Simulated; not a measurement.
# SnGeAu2Y2, r2SCAN: a self-consistent calculation at fixed positions

Program: an electronic-structure code (development build), plane waves with its own PAW datasets. The cell is a crystal's, with a point defect. It was generated, and needn't be a real material.

## Input

Lengths are in Å, energies in eV and positions fractional. Keys for the starting density, mixing and convergence are left out.

```yaml
crystal:
  lattice:
    - [2.247237, 3.862103, 0.026663]
    - [-2.323856, 3.906339, -0.052832]
    - [0.131746, -0.025039, 7.435526]
  atoms:
    - { symbol: Sn, position: [0.334993, 0.341283, 0.822154] }
    - { symbol: Ge, position: [0.662679, 0.660333, 0.326725] }
    - { symbol: Au, position: [0.336376, 0.328256, 0.244488] }
    - { symbol: Au, position: [0.67445, 0.66177, 0.748933] }
    - { symbol: "Y", position: [0.007501, 0.99302, 0.041966] }
    - { symbol: "Y", position: [0.981457, 0.006979, 0.539486] }
kpoints:
  mp_grid: { grid: [5, 5, 3], shift: [0.5, 0.0, 0.0] }
magnetization:
  spin_polarized: false
scf:
  occupations: { method: fermi_dirac }
  lower_state_search: "off"
hamiltonian:
  pseudopotentials: { kind: paw }
  xc: r2scan
basis:
  ecutwfc: 500
```

## Result

- Free energy: -44393.2242 eV per cell, -7398.8707 eV per atom (its zero depends on the PAW datasets)
- Energy extrapolated to zero smearing: -44393.2101 eV per cell
- Valence electrons: 88
- k-points at the start of the run: 38
- Spin: not polarised

Electrons near each atom are the smooth valence density's integral over a sphere (radii in Å: Sn 1.40, Ge 1.40, Au 1.40, Y 1.40). The spheres may overlap, only waves up to 11 Å⁻¹ are summed, and the values aren't ionic charges.

| Atom | Electrons |
|---|---|
| Sn 1 | 12.54 |
| Ge 2 | 12.98 |
| Au 3 | 17.98 |
| Au 4 | 18.09 |
| Y 5 | 8.82 |
| Y 6 | 8.83 |

Long-wave Fourier components of the smooth valence density, as its integral over the cell times exp(-iG·r), in electrons:

| h k l | d, Å | Re | Im |
|---|---|---|---|
| 0 0 1 | 7.432 | -0.06 | -0.34 |
| 0 1 0 | 3.971 | -12.1 | 0.54 |
| 1 0 0 | 3.905 | -11.2 | 1.82 |
| 1 1 0 | 3.884 | -10.5 | -0.52 |
| 0 0 2 | 3.716 | -28.3 | 9.00 |
| 0 1 -1 | 3.553 | 8.25 | -7.24 |
| 1 0 1 | 3.495 | -7.97 | -7.81 |
| 0 1 1 | 3.455 | -7.64 | -7.80 |
| 1 1 -1 | 3.451 | -6.57 | 7.72 |
| 1 1 1 | 3.433 | 6.88 | 8.26 |
| 1 0 -1 | 3.419 | 8.42 | -10.3 |
| 0 1 -2 | 2.760 | 26.2 | 11.3 |
| 1 0 2 | 2.729 | 21.8 | -11.6 |
| 1 1 -2 | 2.693 | 20.9 | 10.8 |

This state isn't known to be the ground state.
